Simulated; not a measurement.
# In2Bi2, a composed functional: a self-consistent calculation at fixed positions

Program: an electronic-structure code (development build), plane waves with its own PAW datasets. The cell matches entry 1527695 of the Crystallography Open Database, at 0.991 times its volume per atom.

## Input

Lengths are in Å, energies in eV and positions fractional. Keys for the starting density, mixing and convergence are left out.

```yaml
crystal:
  lattice:
    - [4.94320097, 0.0, 0.0]
    - [0.0, 4.94320097, 0.0]
    - [0.0, 0.0, 4.82427865]
  atoms:
    - { symbol: In, position: [0.0, 0.0, 0.0] }
    - { symbol: In, position: [0.5, 0.5, 0.0] }
    - { symbol: Bi, position: [0.0, 0.5, 0.3918] }
    - { symbol: Bi, position: [0.5, 0.0, 0.6082] }
kpoints:
  mp_grid: { grid: [4, 4, 4], shift: [0.0, 0.0, 0.5] }
magnetization:
  spin_polarized: false
scf:
  occupations: { method: fermi_dirac }
hamiltonian:
  pseudopotentials: { kind: paw }
  xc: { exchange: { slater: 0.8, pbe: 0.2 }, correlation: pbe }
basis:
  ecutwfc: 420
```

## Result

- Free energy: -35020.5013 eV per cell, -8755.1253 eV per atom (its zero depends on the PAW datasets)
- Energy extrapolated to zero smearing: -35020.4641 eV per cell
- Valence electrons: 56
- k-points at the start of the run: 12
- Spin: not polarised

Electrons near each atom are the smooth valence density's integral over a sphere (radii in Å: In 1.40, Bi 1.40). The spheres may overlap, only waves up to 11 Å⁻¹ are summed, and the values aren't ionic charges.

| Atom | Electrons |
|---|---|
| In 1 | 11.38 |
| In 2 | 11.38 |
| Bi 3 | 12.77 |
| Bi 4 | 12.77 |

Long-wave Fourier components of the smooth valence density, as its integral over the cell times exp(-iG·r), in electrons:

| h k l | d, Å | Re | Im |
|---|---|---|---|
| 0 0 1 | 4.824 | 2.77 | 0.00 |
| 1 1 0 | 3.495 | -1.25 | 0.00 |
| 1 -1 0 | 3.495 | -1.25 | 0.00 |
| 0 1 1 | 3.453 | 0.00 | 11.4 |
| 0 1 -1 | 3.453 | 0.00 | -11.4 |
| 1 0 1 | 3.453 | 0.00 | -11.4 |
| 1 0 -1 | 3.453 | 0.00 | 11.4 |
| 1 1 1 | 2.830 | 25.6 | 0.00 |
| 1 1 -1 | 2.830 | 25.6 | 0.00 |
| 1 -1 1 | 2.830 | 25.6 | 0.00 |
| 1 -1 -1 | 2.830 | 25.6 | 0.00 |
| 0 2 0 | 2.472 | 24.7 | 0.00 |
| 2 0 0 | 2.472 | 24.7 | 0.00 |
| 0 0 2 | 2.412 | 14.5 | 0.00 |

This state isn't known to be the ground state.
